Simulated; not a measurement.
# As4BrO6K, PBE: a self-consistent calculation at fixed positions

Program: an electronic-structure code (development build), plane waves with its own PAW datasets. The cell is a slab in vacuum. It was generated, and needn't be a real material.

## Input

Lengths are in Å, energies in eV and positions fractional. Keys for the starting density, mixing and convergence are left out.

```yaml
crystal:
  lattice:
    - [5.214837, 0.0, 0.0]
    - [3.053471, 9.869277, 0.0]
    - [0.0, 0.0, 20.57038554]
  atoms:
    - { symbol: As, position: [0.161605, 0.093682, 0.49334907] }
    - { symbol: As, position: [0.584447, 0.171083, 0.43444986] }
    - { symbol: As, position: [0.295526, 0.783134, 0.4132154] }
    - { symbol: As, position: [0.404536, 0.65839, 0.53817546] }
    - { symbol: Br, position: [0.734766, 0.875468, 0.5231681] }
    - { symbol: O, position: [0.321242, 0.24522, 0.48042446] }
    - { symbol: O, position: [0.114503, 0.141263, 0.58678461] }
    - { symbol: O, position: [0.843524, 0.223222, 0.48269975] }
    - { symbol: O, position: [0.685734, 0.511999, 0.55282434] }
    - { symbol: O, position: [0.356164, 0.619238, 0.46594073] }
    - { symbol: O, position: [0.207514, 0.512979, 0.55465506] }
    - { symbol: K, position: [0.931995, 0.493127, 0.42613374] }
kpoints:
  mp_grid: { grid: [4, 2, 1], shift: [0.0, 0.0, 0.0] }
magnetization:
  spin_polarized: false
scf:
  occupations: { method: methfessel_paxton, width: 0.2484 }
  lower_state_search: "off"
hamiltonian:
  pseudopotentials: { kind: paw }
  xc: pbe
efield:
  axis: 3
  dipole_correction: true
  amplitude: -0.041
basis:
  ecutwfc: 420
```

## Result

- Free energy: -27136.5003 eV per cell, -2261.3750 eV per atom (its zero depends on the PAW datasets)
- Energy extrapolated to zero smearing: -27136.4963 eV per cell
- Valence electrons: 112
- k-points at the start of the run: 6
- Spin: not polarised

Electrons near each atom are the smooth valence density's integral over a sphere (radii in Å: As 1.40, Br 1.40, O 0.95, K 1.40). The spheres may overlap, only waves up to 11 Å⁻¹ are summed, and the values aren't ionic charges.

| Atom | Electrons |
|---|---|
| As 1 | 14.38 |
| As 2 | 14.85 |
| As 3 | 13.76 |
| As 4 | 15.49 |
| Br 5 | 5.88 |
| O 6 | 5.75 |
| O 7 | 5.31 |
| O 8 | 5.67 |
| O 9 | 5.46 |
| O 10 | 5.87 |
| O 11 | 5.27 |
| K 12 | 7.79 |

Long-wave Fourier components of the smooth valence density, as its integral over the cell times exp(-iG·r), in electrons:

| h k l | d, Å | Re | Im |
|---|---|---|---|
| 0 0 1 | 20.570 | -104 | -8.93 |
| 0 0 2 | 10.285 | 83.2 | 14.8 |
| 0 1 0 | 9.869 | -1.01 | -1.61 |
| 0 1 1 | 8.898 | 0.89 | -1.06 |
| 0 1 -1 | 8.898 | 0.77 | 5.88 |
| 0 1 2 | 7.121 | 1.40 | 2.36 |
| 0 1 -2 | 7.121 | -1.83 | -11.2 |
| 0 0 3 | 6.857 | -54.8 | -16.0 |
| 0 1 3 | 5.631 | -6.80 | -2.96 |
| 0 1 -3 | 5.631 | 4.75 | 16.3 |
| 0 0 4 | 5.143 | 26.2 | 12.6 |
| 1 1 0 | 5.094 | 18.5 | -15.1 |
| 1 0 0 | 4.982 | -11.6 | -23.9 |
| 1 1 1 | 4.945 | -13.4 | 12.1 |

This state isn't known to be the ground state.
